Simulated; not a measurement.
# GeAg2Pr, PBE with spin-orbit coupling: a self-consistent calculation at fixed positions

Program: an electronic-structure code (development build), plane waves with its own PAW datasets. The cell is a known structure type with other elements put in, then strained and with its atoms displaced. It was generated, and needn't be a real material.

## Input

Lengths are in Å, energies in eV and positions fractional. Keys for the starting density, mixing and convergence are left out.

```yaml
crystal:
  lattice:
    - [-0.037146, 3.386407, 3.372579]
    - [3.34265, 0.001637, 3.333796]
    - [3.384322, 3.389296, -0.040036]
  atoms:
    - { symbol: Ge, position: [0.009033, 0.99313, 0.997067] }
    - { symbol: Ag, position: [0.250177, 0.263857, 0.237548] }
    - { symbol: Ag, position: [0.752108, 0.777494, 0.730669] }
    - { symbol: Pr, position: [0.500256, 0.509246, 0.495389], spin: 2, spin_axis: [0.70656, 0.7076, -0.00836] }
kpoints:
  mp_grid: { grid: [5, 5, 5], shift: [0.0, 0.0, 0.5] }
magnetization:
  noncollinear: true
  spin_orbit: true
scf:
  occupations: { method: cold, width: 0.2495 }
hamiltonian:
  pseudopotentials: { kind: paw_fr }
  xc: pbe
basis:
  ecutwfc: 420
```

## Result

- Free energy: -26422.5859 eV per cell, -6605.6465 eV per atom (its zero depends on the PAW datasets)
- Energy extrapolated to zero smearing: -26422.5710 eV per cell
- Valence electrons: 65
- k-points at the start of the run: 125
- Spin: spinor wavefunctions
- Total spin moment of the cell: about (2.0, -0.4, 0.7) μB

Electrons near each atom are the smooth valence density's integral over a sphere (radii in Å: Ge 1.40, Ag 1.40, Pr 1.40). The spheres may overlap, only waves up to 11 Å⁻¹ are summed, and the values aren't ionic charges. The spin moments are the program's own, under a smooth weight round each atom that overlaps its neighbours', so an atom can show some of a neighbour's spin and they needn't add up to the total.

| Atom | Electrons | Spin moment (x, y, z), μB |
|---|---|---|
| Ge 1 | 12.87 | 0.00, 0.00, 0.00 |
| Ag 2 | 18.20 | 0.01, 0.00, 0.01 |
| Ag 3 | 18.19 | 0.01, 0.00, 0.01 |
| Pr 4 | 10.58 | 1.70, -0.37, 0.55 |

Long-wave Fourier components of the smooth valence density, as its integral over the cell times exp(-iG·r), in electrons:

| h k l | d, Å | Re | Im |
|---|---|---|---|
| 0 0 1 | 3.936 | 2.71 | -0.08 |
| 1 0 0 | 3.932 | 3.50 | -0.62 |
| 1 1 1 | 3.874 | 2.59 | 0.32 |
| 0 1 0 | 3.872 | 4.65 | 0.75 |
| 1 0 1 | 3.387 | -10.3 | -2.75 |
| 0 1 1 | 3.381 | -10.5 | 1.26 |
| 1 1 0 | 3.373 | -10.2 | 3.20 |
| 1 0 -1 | 2.416 | 33.0 | -2.98 |
| 1 1 2 | 2.395 | 32.8 | 1.49 |
| 1 -1 0 | 2.391 | 32.6 | 1.92 |
| 0 1 -1 | 2.390 | 32.1 | -4.83 |
| 2 1 1 | 2.389 | 32.7 | -1.47 |
| 1 2 1 | 2.361 | 31.9 | -3.32 |
| 0 1 2 | 2.053 | 4.74 | 0.59 |

This state isn't known to be the ground state. An open f shell has many self-consistent states, and a run often ends in a higher one.
